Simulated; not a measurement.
# CoAs, PBE +U: a self-consistent calculation at fixed positions

Program: an electronic-structure code (development build), plane waves with its own PAW datasets. The cell is a known structure type with other elements put in, at an estimated volume. It was generated, and needn't be a real material.

## Input

Lengths are in Å, energies in eV and positions fractional. Keys for the starting density, mixing and convergence are left out.

```yaml
crystal:
  lattice:
    - [0.0, 2.76840689, 2.76840689]
    - [2.76840689, 0.0, 2.76840689]
    - [2.76840689, 2.76840689, 0.0]
  atoms:
    - { symbol: Co, position: [0.0, 0.0, 0.0], spin: 4.0 }
    - { symbol: As, position: [0.25, 0.25, 0.25] }
kpoints:
  mp_grid: { grid: [6, 6, 6], shift: [0.0, 0.0, 0.0] }
magnetization:
  spin_polarized: true
scf:
  occupations: { method: fermi_dirac, width: 0.0373 }
hamiltonian:
  pseudopotentials: { kind: paw }
  xc: pbe
  hubbard:
    projectors: all-electron-ortho-atomic
    sites: [{ species: Co, l: d, u_eff: 5.57 }]
basis:
  ecutwfc: 420
```

## Result

- Free energy: -9979.0443 eV per cell, -4989.5222 eV per atom (its zero depends on the PAW datasets)
- Energy extrapolated to zero smearing: -9979.0422 eV per cell
- Valence electrons: 32
- k-points at the start of the run: 16
- Spin: collinear
- Total spin moment of the cell: about 2.0 μB

Electrons near each atom are the smooth valence density's integral over a sphere (radii in Å: Co 1.39, As 1.40). The spheres may overlap, only waves up to 11 Å⁻¹ are summed, and the values aren't ionic charges. The spin moments are the program's own, from other spheres that don't overlap.

| Atom | Electrons | Spin moment, μB |
|---|---|---|
| Co 1 | 16.40 | 2.29 |
| As 2 | 14.18 | -0.25 |

Eigenvalues of the Hubbard occupation matrices (spin up; spin down):

- Co 1 3d: 0.98 0.98 0.98 0.99 0.99; 0.18 0.18 0.18 0.99 0.99

Long-wave Fourier components of the smooth valence density, as the integral over the cell of the density times exp(-iG·r), in electrons:

| h k l | d, Å | Re | Im |
|---|---|---|---|
| 0 0 1 | 3.197 | 12.8 | -10.5 |
| 0 1 0 | 3.197 | 12.8 | -10.5 |
| 1 0 0 | 3.197 | 12.8 | -10.5 |
| 1 1 1 | 3.197 | 12.8 | 10.5 |
| 0 1 1 | 2.768 | 2.47 | 0.00 |
| 1 0 1 | 2.768 | 2.47 | 0.00 |
| 1 1 0 | 2.768 | 2.47 | 0.00 |
| 0 1 -1 | 1.958 | 16.3 | 0.00 |
| 1 0 -1 | 1.958 | 16.3 | 0.00 |
| 1 1 2 | 1.958 | 16.3 | 0.00 |
| 1 2 1 | 1.958 | 16.3 | 0.00 |
| 1 -1 0 | 1.958 | 16.3 | 0.00 |
| 2 1 1 | 1.958 | 16.3 | 0.00 |
| 0 1 2 | 1.669 | 8.03 | 5.78 |

This state isn't known to be the ground state.
